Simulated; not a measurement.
# Ca2Si2Ni4HgSe, PBE: a self-consistent calculation at fixed positions

Program: an electronic-structure code (development build), plane waves with its own PAW datasets. The cell is a stack of two films. It was generated, and needn't be a real material.

## Input

Lengths are in Å, energies in eV and positions fractional. Keys for the starting density, mixing and convergence are left out.

```yaml
crystal:
  lattice:
    - [4.240018, -0.058974, -0.049499]
    - [2.068935, 3.646672, -0.019669]
    - [-0.156776, 0.018582, 13.499769]
  atoms:
    - { symbol: Ca, position: [0.273633, 0.908902, 0.265853] }
    - { symbol: Ca, position: [0.576436, 0.229622, 0.642524] }
    - { symbol: Si, position: [0.946268, 0.545148, 0.093435] }
    - { symbol: Si, position: [0.904401, 0.596517, 0.443858] }
    - { symbol: Ni, position: [0.223713, 0.912177, 0.064412] }
    - { symbol: Ni, position: [0.668708, 0.105651, 0.41625] }
    - { symbol: Ni, position: [0.240759, 0.888244, 0.497619] }
    - { symbol: Ni, position: [0.539831, 0.189556, 0.123716] }
    - { symbol: Hg, position: [0.014307, 0.537608, 0.797474] }
    - { symbol: Se, position: [0.34939, 0.890348, 0.874164] }
kpoints:
  mp_grid: { grid: [5, 5, 2], shift: [0.5, 0.5, 0.0] }
magnetization:
  spin_polarized: false
scf:
  occupations: { method: fermi_dirac }
  lower_state_search: "off"
hamiltonian:
  pseudopotentials: { kind: paw }
  xc: pbe
basis:
  ecutwfc: 420
```

## Result

- Free energy: -47547.9930 eV per cell, -4754.7993 eV per atom (its zero depends on the PAW datasets)
- Energy extrapolated to zero smearing: -47547.8766 eV per cell
- Valence electrons: 136
- k-points at the start of the run: 26
- Spin: not polarised

Electrons near each atom are the smooth valence density's integral over a sphere (radii in Å: Ca 1.40, Si 1.40, Ni 1.38, Hg 1.40, Se 1.40). The spheres may overlap, only waves up to 11 Å⁻¹ are summed, and the values aren't ionic charges.

| Atom | Electrons |
|---|---|
| Ca 1 | 8.46 |
| Ca 2 | 8.37 |
| Si 3 | 3.35 |
| Si 4 | 3.83 |
| Ni 5 | 17.70 |
| Ni 6 | 17.88 |
| Ni 7 | 17.56 |
| Ni 8 | 17.69 |
| Hg 9 | 18.68 |
| Se 10 | 14.98 |

Long-wave Fourier components of the smooth valence density, as its integral over the cell times exp(-iG·r), in electrons:

| h k l | d, Å | Re | Im |
|---|---|---|---|
| 0 0 1 | 13.497 | 5.26 | -4.29 |
| 0 0 2 | 6.748 | 15.5 | 3.33 |
| 0 0 3 | 4.499 | -35.9 | -37.4 |
| 1 0 0 | 3.716 | -14.8 | -26.0 |
| 0 1 0 | 3.675 | 39.9 | 4.16 |
| 1 1 0 | 3.628 | 8.96 | 0.09 |
| 1 0 -1 | 3.603 | -3.02 | -32.6 |
| 1 0 1 | 3.563 | 3.39 | 0.39 |
| 0 1 1 | 3.548 | -15.0 | -19.8 |
| 0 1 -1 | 3.544 | 6.11 | 29.7 |
| 1 1 -1 | 3.520 | -15.9 | 3.43 |
| 1 1 1 | 3.487 | -2.55 | -27.2 |
| 0 0 4 | 3.374 | -15.3 | -13.8 |
| 1 0 -2 | 3.285 | -5.58 | -21.8 |

This state isn't known to be the ground state.
